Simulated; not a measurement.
# B3BaCa4N6, a composed functional: a self-consistent calculation at fixed positions

Program: an electronic-structure code (development build), plane waves with its own PAW datasets. The cell is a known structure type with other elements put in, then strained and with its atoms displaced. It was generated, and needn't be a real material.

## Input

Lengths are in Å, energies in eV and positions fractional. Keys for the starting density, mixing and convergence are left out.

```yaml
crystal:
  lattice:
    - [-3.56011, 3.551789, 3.623066]
    - [3.543728, -3.642478, 3.697372]
    - [3.581113, 3.66348, -3.713755]
  atoms:
    - { symbol: B, position: [0.998241, 0.50451, 0.498215] }
    - { symbol: B, position: [0.498832, 0.996658, 0.493811] }
    - { symbol: B, position: [0.490979, 0.503951, 0.996396] }
    - { symbol: Ba, position: [0.003093, 0.007283, 0.00916] }
    - { symbol: Ca, position: [0.502628, 0.49946, 0.494301] }
    - { symbol: Ca, position: [0.50961, 0.00567, 0.00686] }
    - { symbol: Ca, position: [0.004846, 0.005557, 0.502538] }
    - { symbol: Ca, position: [0.997736, 0.494003, 0.007135] }
    - { symbol: "N", position: [0.992322, 0.309795, 0.309392] }
    - { symbol: "N", position: [0.311453, 0.995174, 0.31396] }
    - { symbol: "N", position: [0.022492, 0.690783, 0.702097] }
    - { symbol: "N", position: [0.686908, 0.010699, 0.691682] }
    - { symbol: "N", position: [0.315055, 0.305633, 0.995747] }
    - { symbol: "N", position: [0.689997, 0.687389, 0.992991] }
kpoints:
  mp_grid: { grid: [4, 4, 4], shift: [0.0, 0.0, 0.0] }
magnetization:
  spin_polarized: false
scf:
  occupations: { method: cold, width: 0.1588 }
  lower_state_search: "off"
hamiltonian:
  pseudopotentials: { kind: paw }
  xc: { exchange: rpw86, correlation: lyp }
basis:
  ecutwfc: 420
```

## Result

- Free energy: -16166.5116 eV per cell, -1154.7508 eV per atom (its zero depends on the PAW datasets)
- Energy extrapolated to zero smearing: -16166.5058 eV per cell
- Valence electrons: 89
- k-points at the start of the run: 36
- Spin: not polarised

Electrons near each atom are the smooth valence density's integral over a sphere (radii in Å: B 1.15, Ba 1.40, Ca 1.40, N 1.02). The spheres may overlap, only waves up to 11 Å⁻¹ are summed, and the values aren't ionic charges.

| Atom | Electrons |
|---|---|
| B 1 | 4.54 |
| B 2 | 4.51 |
| B 3 | 4.09 |
| Ba 4 | 8.21 |
| Ca 5 | 8.54 |
| Ca 6 | 8.58 |
| Ca 7 | 8.54 |
| Ca 8 | 8.56 |
| N 9 | 5.27 |
| N 10 | 5.26 |
| N 11 | 5.24 |
| N 12 | 5.22 |
| N 13 | 5.19 |
| N 14 | 5.14 |

Long-wave Fourier components of the smooth valence density, as its integral over the cell times exp(-iG·r), in electrons:

| h k l | d, Å | Re | Im |
|---|---|---|---|
| 0 1 -1 | 5.203 | 6.83 | -0.20 |
| 1 0 -1 | 5.117 | 6.54 | 0.84 |
| 0 1 0 | 5.094 | 7.14 | -1.24 |
| 0 0 1 | 5.084 | 7.34 | -0.79 |
| 1 0 0 | 5.075 | 6.77 | -0.15 |
| 1 -1 0 | 5.054 | 5.71 | 0.31 |
| 1 1 -1 | 3.659 | -5.79 | 0.37 |
| 1 -1 1 | 3.607 | -5.59 | 0.31 |
| 1 -1 -1 | 3.562 | -5.67 | 0.24 |
| 1 1 -2 | 3.000 | -8.74 | -0.91 |
| 0 2 -1 | 2.985 | -9.30 | 0.78 |
| 0 1 -2 | 2.978 | -7.18 | 0.13 |
| 1 -2 1 | 2.962 | -8.19 | -0.42 |
| 1 0 -2 | 2.949 | -8.11 | 1.31 |

This state isn't known to be the ground state.
